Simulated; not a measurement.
# K2CrTeO6, a composed functional: a self-consistent calculation at fixed positions

Program: an electronic-structure code (development build), plane waves with its own PAW datasets. The cell is a known structure type with other elements put in, at an estimated volume. It was generated, and needn't be a real material.

## Input

Lengths are in Å, energies in eV and positions fractional. Keys for the starting density, mixing and convergence are left out.

```yaml
crystal:
  lattice:
    - [0.0, 4.05289573, 4.05289573]
    - [4.05289573, 0.0, 4.05289573]
    - [4.05289573, 4.05289573, 0.0]
  atoms:
    - { symbol: K, position: [0.25, 0.25, 0.25] }
    - { symbol: K, position: [0.75, 0.75, 0.75] }
    - { symbol: Cr, position: [0.0, 0.0, 0.0] }
    - { symbol: Te, position: [0.5, 0.5, 0.5] }
    - { symbol: O, position: [0.73535, 0.26465, 0.26465] }
    - { symbol: O, position: [0.26465, 0.73535, 0.26465] }
    - { symbol: O, position: [0.26465, 0.73535, 0.73535] }
    - { symbol: O, position: [0.73535, 0.26465, 0.73535] }
    - { symbol: O, position: [0.26465, 0.26465, 0.73535] }
    - { symbol: O, position: [0.73535, 0.73535, 0.26465] }
kpoints:
  mp_grid: { grid: [4, 4, 4], shift: [0.0, 0.0, 0.0] }
magnetization:
  spin_polarized: false
scf:
  occupations: { method: fermi_dirac, width: 0.0239 }
  lower_state_search: "off"
hamiltonian:
  pseudopotentials: { kind: paw }
  xc: { exchange: slater, correlation: pbe }
basis:
  ecutwfc: 420
```

## Result

- Free energy: -16299.1058 eV per cell, -1629.9106 eV per atom (its zero depends on the PAW datasets)
- Energy extrapolated to zero smearing: -16299.0967 eV per cell
- Valence electrons: 84
- k-points at the start of the run: 8
- Spin: not polarised

Electrons near each atom are the smooth valence density's integral over a sphere (radii in Å: K 1.40, Cr 1.40, Te 1.40, O 0.95). The spheres may overlap, only waves up to 11 Å⁻¹ are summed, and the values aren't ionic charges.

| Atom | Electrons |
|---|---|
| K 1 | 7.89 |
| K 2 | 7.89 |
| Cr 3 | 13.02 |
| Te 4 | 15.52 |
| O 5 | 5.61 |
| O 6 | 5.61 |
| O 7 | 5.61 |
| O 8 | 5.61 |
| O 9 | 5.61 |
| O 10 | 5.61 |

Long-wave Fourier components of the smooth valence density, as its integral over the cell times exp(-iG·r), in electrons:

| h k l | d, Å | Re | Im |
|---|---|---|---|
| 0 0 1 | 4.680 | -3.72 | 0.00 |
| 0 1 0 | 4.680 | -3.72 | 0.00 |
| 1 0 0 | 4.680 | -3.72 | 0.00 |
| 1 1 1 | 4.680 | -3.72 | 0.00 |
| 0 1 1 | 4.053 | 19.7 | 0.00 |
| 1 0 1 | 4.053 | 19.7 | 0.00 |
| 1 1 0 | 4.053 | 19.7 | 0.00 |
| 1 2 1 | 2.866 | 18.9 | 0.00 |
| 2 1 1 | 2.866 | 18.9 | 0.00 |
| 0 1 -1 | 2.866 | 18.9 | 0.00 |
| 1 0 -1 | 2.866 | 18.9 | 0.00 |
| 1 1 2 | 2.866 | 18.9 | 0.00 |
| 1 -1 0 | 2.866 | 18.9 | 0.00 |
| 1 1 -1 | 2.444 | 0.99 | 0.00 |

This state isn't known to be the ground state.
